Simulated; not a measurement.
# O12Bi2Ag, r2SCAN: a self-consistent calculation at fixed positions

Program: an electronic-structure code (development build), plane waves with its own PAW datasets. The cell is a known structure type with other elements put in, at an estimated volume. It was generated, and needn't be a real material.

## Input

Lengths are in Å, energies in eV and positions fractional. Keys for the starting density, mixing and convergence are left out.

```yaml
crystal:
  lattice:
    - [4.868173, 0.0, 0.0]
    - [2.193131, 4.720374, 0.0]
    - [0.155645, 2.138665, 8.054493]
  atoms:
    - { symbol: O, position: [0.323, 0.245, 0.223] }
    - { symbol: O, position: [0.677, 0.755, 0.777] }
    - { symbol: O, position: [0.134, 0.789, 0.286] }
    - { symbol: O, position: [0.866, 0.211, 0.714] }
    - { symbol: O, position: [0.682, 0.764, 0.126] }
    - { symbol: O, position: [0.318, 0.236, 0.874] }
    - { symbol: O, position: [0.771, 0.237, 0.37] }
    - { symbol: O, position: [0.229, 0.763, 0.63] }
    - { symbol: Bi, position: [0.7261, 0.01872, 0.22639] }
    - { symbol: Bi, position: [0.2739, 0.98128, 0.77361] }
    - { symbol: O, position: [0.684, 0.773, 0.427] }
    - { symbol: O, position: [0.316, 0.227, 0.573] }
    - { symbol: O, position: [0.8, 0.25, 0.048] }
    - { symbol: O, position: [0.2, 0.75, 0.952] }
    - { symbol: Ag, position: [0.5, 0.5, 0.5] }
kpoints:
  mp_grid: { grid: [4, 4, 3], shift: [0.5, 0.0, 0.0] }
magnetization:
  spin_polarized: false
scf:
  occupations: { method: fermi_dirac, width: 0.0136 }
  lower_state_search: "off"
hamiltonian:
  pseudopotentials: { kind: paw }
  xc: r2scan
basis:
  ecutwfc: 500
```

## Result

- Free energy: -39193.9773 eV per cell, -2612.9318 eV per atom (its zero depends on the PAW datasets)
- Energy extrapolated to zero smearing: -39193.9669 eV per cell
- Valence electrons: 121
- k-points at the start of the run: 24
- Spin: not polarised

Electrons near each atom are the smooth valence density's integral over a sphere (radii in Å: O 0.95, Bi 1.40, Ag 1.40). The spheres may overlap, only waves up to 11 Å⁻¹ are summed, and the values aren't ionic charges.

| Atom | Electrons |
|---|---|
| O 1 | 5.54 |
| O 2 | 5.54 |
| O 3 | 5.59 |
| O 4 | 5.59 |
| O 5 | 5.54 |
| O 6 | 5.54 |
| O 7 | 5.62 |
| O 8 | 5.62 |
| Bi 9 | 15.01 |
| Bi 10 | 15.01 |
| O 11 | 5.63 |
| O 12 | 5.63 |
| O 13 | 5.53 |
| O 14 | 5.53 |
| Ag 15 | 18.48 |

Long-wave Fourier components of the smooth valence density, as its integral over the cell times exp(-iG·r), in electrons:

| h k l | d, Å | Re | Im |
|---|---|---|---|
| 0 0 1 | 8.055 | -13.4 | 0.00 |
| 0 1 0 | 4.562 | 12.0 | 0.00 |
| 0 1 1 | 4.495 | 14.9 | 0.00 |
| 1 0 0 | 4.395 | -19.7 | 0.00 |
| 1 1 0 | 4.190 | 14.3 | 0.00 |
| 0 0 2 | 4.027 | -9.20 | 0.00 |
| 1 0 -1 | 4.020 | -9.10 | 0.00 |
| 1 1 1 | 3.962 | 9.22 | 0.00 |
| 1 0 1 | 3.714 | 36.6 | 0.00 |
| 0 1 -1 | 3.594 | 16.0 | 0.00 |
| 1 1 -1 | 3.513 | -34.2 | 0.00 |
| 0 1 2 | 3.497 | -33.7 | 0.00 |
| 1 1 2 | 3.142 | 16.9 | 0.00 |
| 1 0 -2 | 3.119 | -14.3 | 0.00 |

This state isn't known to be the ground state.
